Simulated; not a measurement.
# Ce2Si2O8, a composed functional: a self-consistent calculation at fixed positions

Program: an electronic-structure code (development build), plane waves with its own PAW datasets. The cell is a slab in vacuum. It was generated, and needn't be a real material.

## Input

Lengths are in Å, energies in eV and positions fractional. Keys for the starting density, mixing and convergence are left out.

```yaml
crystal:
  lattice:
    - [6.024902, 0.0, 0.0]
    - [-2.555283, 5.415389, 0.0]
    - [0.0, 0.0, 13.815449]
  atoms:
    - { symbol: Ce, position: [0.179637, 0.42325, 0.02529] }
    - { symbol: Ce, position: [0.167103, 0.926112, 0.205726] }
    - { symbol: Si, position: [0.634668, 0.892841, 0.035498] }
    - { symbol: Si, position: [0.690283, 0.465942, 0.210538] }
    - { symbol: O, position: [0.386125, 0.365737, 0.151732] }
    - { symbol: O, position: [0.417501, 0.850951, 0.098888] }
    - { symbol: O, position: [0.585173, 0.1941, 0.275191] }
    - { symbol: O, position: [0.063099, 0.153538, 0.325803] }
    - { symbol: O, position: [0.910134, 0.993821, 0.095477] }
    - { symbol: O, position: [0.726632, 0.693397, 0.279197] }
    - { symbol: O, position: [0.235417, 0.694239, 0.32724] }
    - { symbol: O, position: [0.928598, 0.527454, 0.144223] }
kpoints:
  mp_grid: { grid: [4, 4, 1], shift: [0.0, 0.5, 0.0] }
magnetization:
  spin_polarized: false
scf:
  occupations: { method: fermi_dirac, width: 0.0915 }
  lower_state_search: "off"
hamiltonian:
  pseudopotentials: { kind: paw }
  xc: { exchange: { rpw86: 0.38, slater: 0.62 }, correlation: pbesol }
basis:
  ecutwfc: 420
```

## Result

- Free energy: -18612.6044 eV per cell, -1551.0504 eV per atom (its zero depends on the PAW datasets)
- Energy extrapolated to zero smearing: -18612.2955 eV per cell
- Valence electrons: 80
- k-points at the start of the run: 8
- Spin: not polarised

Electrons near each atom are the smooth valence density's integral over a sphere (radii in Å: Ce 1.40, Si 1.40, O 0.95). The spheres may overlap, only waves up to 11 Å⁻¹ are summed, and the values aren't ionic charges.

| Atom | Electrons |
|---|---|
| Ce 1 | 9.27 |
| Ce 2 | 9.33 |
| Si 3 | 5.32 |
| Si 4 | 6.40 |
| O 5 | 5.62 |
| O 6 | 5.86 |
| O 7 | 5.52 |
| O 8 | 5.17 |
| O 9 | 5.68 |
| O 10 | 5.62 |
| O 11 | 5.21 |
| O 12 | 5.78 |

Long-wave Fourier components of the smooth valence density, as its integral over the cell times exp(-iG·r), in electrons:

| h k l | d, Å | Re | Im |
|---|---|---|---|
| 0 0 1 | 13.815 | 27.7 | -56.0 |
| 0 0 2 | 6.908 | -15.6 | -19.4 |
| 1 0 0 | 5.449 | 5.73 | -10.8 |
| 0 1 0 | 5.415 | 0.69 | 3.29 |
| 1 -1 0 | 5.073 | 2.23 | 1.07 |
| 1 0 1 | 5.069 | -3.39 | -8.22 |
| 1 0 -1 | 5.069 | 6.67 | -1.99 |
| 0 1 1 | 5.042 | 0.81 | -2.43 |
| 0 1 -1 | 5.042 | -5.72 | 3.08 |
| 1 -1 1 | 4.762 | -7.92 | 5.76 |
| 1 -1 -1 | 4.762 | 9.39 | 9.66 |
| 0 0 3 | 4.605 | 4.37 | -1.86 |
| 1 0 2 | 4.278 | -0.24 | -3.85 |
| 1 0 -2 | 4.278 | 3.31 | -3.38 |

This state isn't known to be the ground state.
